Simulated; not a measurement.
# Br4NiK2, PBE: a self-consistent calculation at fixed positions

Program: an electronic-structure code (development build), plane waves with its own PAW datasets. The cell is a known structure type with other elements put in, then strained and with its atoms displaced. It was generated, and needn't be a real material.

## Input

Lengths are in Å, energies in eV and positions fractional. Keys for the starting density, mixing and convergence are left out.

```yaml
crystal:
  lattice:
    - [7.210809, 0.194186, -0.030944]
    - [0.194186, 7.041571, -0.017496]
    - [-0.017997, -0.010175, 4.409353]
  atoms:
    - { symbol: Br, position: [0.234622, 0.239073, 0.988619] }
    - { symbol: Br, position: [0.757307, 0.244397, 0.982926] }
    - { symbol: Br, position: [0.776129, 0.775693, 0.994156] }
    - { symbol: Br, position: [0.229132, 0.789248, 0.998071] }
    - { symbol: Ni, position: [0.99892, 0.001431, 0.012881] }
    - { symbol: K, position: [0.499589, 0.004255, 0.498144] }
    - { symbol: K, position: [0.995697, 0.500906, 0.496751] }
kpoints:
  mp_grid: { grid: [3, 3, 4], shift: [0.5, 0.5, 0.5] }
magnetization:
  spin_polarized: false
scf:
  occupations: { method: fermi_dirac }
  lower_state_search: "off"
hamiltonian:
  pseudopotentials: { kind: paw }
  xc: pbe
basis:
  ecutwfc: 420
```

## Result

- Free energy: -20055.7017 eV per cell, -2865.1002 eV per atom (its zero depends on the PAW datasets)
- Energy extrapolated to zero smearing: -20055.6805 eV per cell
- Valence electrons: 64
- k-points at the start of the run: 18
- Spin: not polarised

Electrons near each atom are the smooth valence density's integral over a sphere (radii in Å: Br 1.40, Ni 1.38, K 1.40). The spheres may overlap, only waves up to 11 Å⁻¹ are summed, and the values aren't ionic charges.

| Atom | Electrons |
|---|---|
| Br 1 | 6.10 |
| Br 2 | 6.11 |
| Br 3 | 6.13 |
| Br 4 | 6.23 |
| Ni 5 | 17.77 |
| K 6 | 7.84 |
| K 7 | 7.82 |

Long-wave Fourier components of the smooth valence density, as its integral over the cell times exp(-iG·r), in electrons:

| h k l | d, Å | Re | Im |
|---|---|---|---|
| 1 0 0 | 7.202 | 19.6 | 0.30 |
| 0 1 0 | 7.034 | 20.0 | -0.59 |
| 1 1 0 | 5.175 | 2.29 | 0.15 |
| 1 -1 0 | 4.901 | 2.44 | -1.53 |
| 0 0 1 | 4.409 | 21.1 | -0.40 |
| 1 0 -1 | 3.774 | 16.8 | 1.09 |
| 1 0 1 | 3.747 | 16.3 | -1.22 |
| 0 1 -1 | 3.743 | 16.2 | 0.91 |
| 0 1 1 | 3.728 | 17.2 | -1.20 |
| 2 0 0 | 3.601 | 11.4 | 0.40 |
| 0 2 0 | 3.517 | 11.8 | 1.56 |
| 1 1 -1 | 3.372 | 25.4 | 1.00 |
| 1 1 1 | 3.341 | 25.3 | -0.86 |
| 1 -1 -1 | 3.282 | 25.1 | 0.68 |

This state isn't known to be the ground state.
